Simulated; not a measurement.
# GeRbCl3, a composed functional: a self-consistent calculation at fixed positions

Program: an electronic-structure code (development build), plane waves with its own PAW datasets. The cell is a known structure type with other elements put in, at an estimated volume. It was generated, and needn't be a real material.

## Input

Lengths are in Å, energies in eV and positions fractional. Keys for the starting density, mixing and convergence are left out.

```yaml
crystal:
  lattice:
    - [5.351488, 0.0, 0.0]
    - [0.0, 5.351488, 0.0]
    - [0.0, 0.0, 5.351488]
  atoms:
    - { symbol: Ge, position: [0.0, 0.0, 0.0] }
    - { symbol: Rb, position: [0.5, 0.5, 0.5] }
    - { symbol: Cl, position: [0.5, 0.0, 0.0] }
    - { symbol: Cl, position: [0.0, 0.5, 0.0] }
    - { symbol: Cl, position: [0.0, 0.0, 0.5] }
kpoints:
  mp_grid: { grid: [2, 2, 2], shift: [0, 0, 0] }
magnetization:
  spin_polarized: false
scf:
  occupations: { method: fermi_dirac }
hamiltonian:
  pseudopotentials: { kind: paw }
  xc: { preset: r2scan0, exx: 0.266 }
basis:
  ecutwfc: 500
```

## Result

The hybrid ran on the mesh above. Its free energy and density were then corrected to a 4×4×4 mesh, by adding the change that an r2SCAN run showed between the two meshes.

- Free energy: -10836.7347 eV per cell, -2167.3469 eV per atom (its zero depends on the PAW datasets)
- Valence electrons: 44
- k-points at the start of the run: 4
- Spin: not polarised

Electrons near each atom are the smooth valence density's integral over a sphere (radii in Å: Ge 1.40, Rb 1.40, Cl 1.28). The spheres may overlap, only waves up to 11 Å⁻¹ are summed, and the values aren't ionic charges.

| Atom | Electrons |
|---|---|
| Ge 1 | 12.30 |
| Rb 2 | 7.44 |
| Cl 3 | 6.20 |
| Cl 4 | 6.20 |
| Cl 5 | 6.20 |

Long-wave Fourier components of the smooth valence density, as the integral over the cell of the density times exp(-iG·r), in electrons:

| h k l | d, Å | Re | Im |
|---|---|---|---|
| 0 0 1 | 5.351 | 11.0 | 0.00 |
| 0 1 0 | 5.351 | 11.0 | 0.00 |
| 1 0 0 | 5.351 | 11.0 | 0.00 |
| 0 1 1 | 3.784 | 11.2 | 0.00 |
| 0 1 -1 | 3.784 | 11.2 | 0.00 |
| 1 0 1 | 3.784 | 11.2 | 0.00 |
| 1 0 -1 | 3.784 | 11.2 | 0.00 |
| 1 1 0 | 3.784 | 11.2 | 0.00 |
| 1 -1 0 | 3.784 | 11.2 | 0.00 |
| 1 1 1 | 3.090 | -5.67 | 0.00 |
| 1 1 -1 | 3.090 | -5.67 | 0.00 |
| 1 -1 1 | 3.090 | -5.67 | 0.00 |
| 1 -1 -1 | 3.090 | -5.67 | 0.00 |
| 0 0 2 | 2.676 | 21.2 | 0.00 |

This state isn't known to be the ground state.
